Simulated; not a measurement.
# B2Ru3Er, PBE: a self-consistent calculation at fixed positions

Program: an electronic-structure code (development build), plane waves with its own PAW datasets. The cell matches entry 1510672 of the Crystallography Open Database, at 0.973 times its volume per atom.

## Input

Lengths are in Å, energies in eV and positions fractional. Keys for the starting density, mixing and convergence are left out.

```yaml
crystal:
  lattice:
    - [2.708393, 4.691073, 0.0]
    - [-2.708393, 4.691073, 0.0]
    - [0.0, 0.0, 2.989289]
  atoms:
    - { symbol: B, position: [0.3333, 0.3334, 0.0] }
    - { symbol: B, position: [0.6666, 0.6667, 0.0] }
    - { symbol: Ru, position: [0.5, 0.5, 0.5] }
    - { symbol: Ru, position: [0.5, 0.0, 0.5] }
    - { symbol: Ru, position: [0.0, 0.5, 0.5] }
    - { symbol: Er, position: [0.0, 0.0, 0.0] }
kpoints:
  mp_grid: { grid: [4, 4, 6], shift: [0.0, 0.0, 0.5] }
magnetization:
  spin_polarized: false
scf:
  occupations: { method: fermi_dirac }
  lower_state_search: "off"
hamiltonian:
  pseudopotentials: { kind: paw }
  xc: pbe
basis:
  ecutwfc: 420
```

## Result

- Free energy: -30036.2849 eV per cell, -5006.0475 eV per atom (its zero depends on the PAW datasets)
- Energy extrapolated to zero smearing: -30035.9930 eV per cell
- Valence electrons: 76
- k-points at the start of the run: 21
- Spin: not polarised

Electrons near each atom are the smooth valence density's integral over a sphere (radii in Å: B 1.15, Ru 1.40, Er 1.40). The spheres may overlap, only waves up to 11 Å⁻¹ are summed, and the values aren't ionic charges.

| Atom | Electrons |
|---|---|
| B 1 | 3.28 |
| B 2 | 3.28 |
| Ru 3 | 15.61 |
| Ru 4 | 15.61 |
| Ru 5 | 15.61 |
| Er 6 | 20.14 |

Long-wave Fourier components of the smooth valence density, as its integral over the cell times exp(-iG·r), in electrons:

| h k l | d, Å | Re | Im |
|---|---|---|---|
| 0 1 0 | 4.691 | 3.08 | 0.00 |
| 1 0 0 | 4.691 | 3.08 | 0.00 |
| 1 1 0 | 4.691 | 3.08 | 0.00 |
| 0 0 1 | 2.989 | -11.6 | 0.00 |
| 1 -1 0 | 2.708 | 6.97 | 0.00 |
| 2 1 0 | 2.708 | 6.97 | 0.00 |
| 1 2 0 | 2.708 | 6.97 | 0.00 |
| 0 1 1 | 2.521 | 19.8 | 0.00 |
| 0 1 -1 | 2.521 | 19.8 | 0.00 |
| 1 0 1 | 2.521 | 19.8 | 0.00 |
| 1 0 -1 | 2.521 | 19.8 | 0.00 |
| 1 1 1 | 2.521 | 19.8 | 0.00 |
| 1 1 -1 | 2.521 | 19.8 | 0.00 |
| 0 2 0 | 2.345 | 33.0 | 0.00 |

This state isn't known to be the ground state.
